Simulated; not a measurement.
# Tb4Al2Si3, r2SCAN: a self-consistent calculation at fixed positions

Program: an electronic-structure code (development build), plane waves with its own PAW datasets. The cell is a crystal's, with a point defect. It was generated, and needn't be a real material.

## Input

Lengths are in Å, energies in eV and positions fractional. Keys for the starting density, mixing and convergence are left out.

```yaml
crystal:
  lattice:
    - [-4.345867, 2.884256, 6.213661]
    - [4.329232, -2.879977, 2.057361]
    - [4.363993, 2.934137, 2.06041]
  atoms:
    - { symbol: Tb, position: [0.382907, 0.114769, 0.733836] }
    - { symbol: Tb, position: [0.906521, 0.594641, 0.715861] }
    - { symbol: Tb, position: [0.124473, 0.387864, 0.278564] }
    - { symbol: Tb, position: [0.592381, 0.876527, 0.311734] }
    - { symbol: Al, position: [0.006556, 0.000623, 0.011681] }
    - { symbol: Al, position: [0.490998, 0.498928, 0.991442] }
    - { symbol: Si, position: [0.242459, 0.930999, 0.33631] }
    - { symbol: Si, position: [0.761222, 0.460659, 0.280197] }
    - { symbol: Si, position: [0.757787, 0.051625, 0.715857] }
kpoints:
  mp_grid: { grid: [3, 4, 4], shift: [0.0, 0.5, 0.5] }
magnetization:
  spin_polarized: false
scf:
  occupations: { method: fermi_dirac }
  lower_state_search: standard
hamiltonian:
  pseudopotentials: { kind: paw }
  xc: r2scan
basis:
  ecutwfc: 500
```

## Result

- Free energy: -42807.8523 eV per cell, -4756.4280 eV per atom (its zero depends on the PAW datasets)
- Energy extrapolated to zero smearing: -42807.5969 eV per cell
- Valence electrons: 94
- k-points at the start of the run: 24
- Spin: not polarised

Electrons near each atom are the smooth valence density's integral over a sphere (radii in Å: Tb 1.40, Al 1.40, Si 1.40). The spheres may overlap, only waves up to 11 Å⁻¹ are summed, and the values aren't ionic charges.

| Atom | Electrons |
|---|---|
| Tb 1 | 16.80 |
| Tb 2 | 16.82 |
| Tb 3 | 16.82 |
| Tb 4 | 16.79 |
| Al 5 | 2.04 |
| Al 6 | 1.99 |
| Si 7 | 3.37 |
| Si 8 | 3.37 |
| Si 9 | 3.38 |

Long-wave Fourier components of the smooth valence density, as its integral over the cell times exp(-iG·r), in electrons:

| h k l | d, Å | Re | Im |
|---|---|---|---|
| 1 0 0 | 7.482 | -0.04 | -1.60 |
| 0 0 1 | 4.861 | -12.3 | -1.32 |
| 1 -1 0 | 4.808 | -11.1 | -1.51 |
| 0 1 1 | 4.740 | 1.15 | -0.51 |
| 1 0 1 | 4.599 | -1.86 | 0.08 |
| 0 1 0 | 4.572 | 0.31 | -1.07 |
| 1 -1 -1 | 4.351 | -42.6 | -0.41 |
| 2 0 0 | 3.741 | 8.56 | 0.31 |
| 1 1 1 | 3.729 | 6.92 | 0.14 |
| 1 0 -1 | 3.699 | 3.39 | -3.40 |
| 2 -1 0 | 3.666 | -3.10 | -5.16 |
| 2 0 1 | 3.372 | -46.9 | 5.52 |
| 1 1 0 | 3.368 | -46.7 | -3.04 |
| 2 -1 -1 | 3.213 | 0.53 | 13.6 |

This state isn't known to be the ground state.
